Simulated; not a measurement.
# O2Nb2Se, HSE06: a self-consistent calculation at fixed positions

Program: an electronic-structure code (development build), plane waves with its own PAW datasets. The cell is a known structure type with other elements put in, then strained and with its atoms displaced. It was generated, and needn't be a real material.

## Input

Lengths are in Å, energies in eV and positions fractional. Keys for the starting density, mixing and convergence are left out.

```yaml
crystal:
  lattice:
    - [3.53186, -0.043574, 0.066664]
    - [-1.803667, 3.156064, -0.091232]
    - [0.118479, -0.118822, 6.148808]
  atoms:
    - { symbol: O, position: [0.350074, 0.704033, 0.616456] }
    - { symbol: O, position: [0.733059, 0.425421, 0.388442] }
    - { symbol: Nb, position: [0.291604, 0.642186, 0.267887], spin: 1.0 }
    - { symbol: Nb, position: [0.695395, 0.304778, 0.691846], spin: 1.0 }
    - { symbol: Se, position: [0.02675, 0.058411, 0.006826] }
kpoints:
  mp_grid: { grid: [6, 6, 3], shift: [0, 0, 0] }
magnetization:
  spin_polarized: true
scf:
  occupations: { method: fermi_dirac }
hamiltonian:
  pseudopotentials: { kind: paw }
  xc: hse06
basis:
  ecutwfc: 420
```

## Result

- Free energy: -15714.2809 eV per cell, -3142.8562 eV per atom (its zero depends on the PAW datasets)
- Energy extrapolated to zero smearing: -15714.2638 eV per cell
- Valence electrons: 54
- k-points at the start of the run: 56
- Spin: collinear
- Total spin moment of the cell: about 0.0 μB

Electrons near each atom are the smooth valence density's integral over a sphere (radii in Å: O 0.95, Nb 1.40, Se 1.40). The spheres may overlap, only waves up to 11 Å⁻¹ are summed, and the values aren't ionic charges. The spin moments are the program's own, from other spheres that don't overlap.

| Atom | Electrons | Spin moment, μB |
|---|---|---|
| O 1 | 5.88 | 0.03 |
| O 2 | 5.95 | -0.02 |
| Nb 3 | 11.80 | -0.55 |
| Nb 4 | 11.79 | 0.59 |
| Se 5 | 15.48 | -0.01 |

Long-wave Fourier components of the smooth valence density, as its integral over the cell times exp(-iG·r), in electrons:

| h k l | d, Å | Re | Im |
|---|---|---|---|
| 0 0 1 | 6.142 | 0.88 | -1.17 |
| 0 1 0 | 3.132 | -1.78 | -2.90 |
| 1 -1 0 | 3.106 | -3.01 | 2.83 |
| 0 0 2 | 3.071 | 0.44 | -4.08 |
| 1 0 0 | 3.045 | 3.65 | -1.22 |
| 0 1 -1 | 2.833 | 8.62 | -7.05 |
| 1 -1 1 | 2.831 | 19.6 | 1.41 |
| 0 1 1 | 2.749 | 20.5 | -0.61 |
| 1 0 1 | 2.744 | 6.86 | -6.01 |
| 1 -1 -1 | 2.716 | 11.4 | 5.40 |
| 1 0 -1 | 2.712 | 19.3 | -1.58 |
| 1 -1 2 | 2.242 | 16.7 | 1.89 |
| 0 1 -2 | 2.235 | 10.5 | -0.88 |
| 1 0 2 | 2.178 | 7.79 | 1.66 |

This state isn't known to be the ground state.
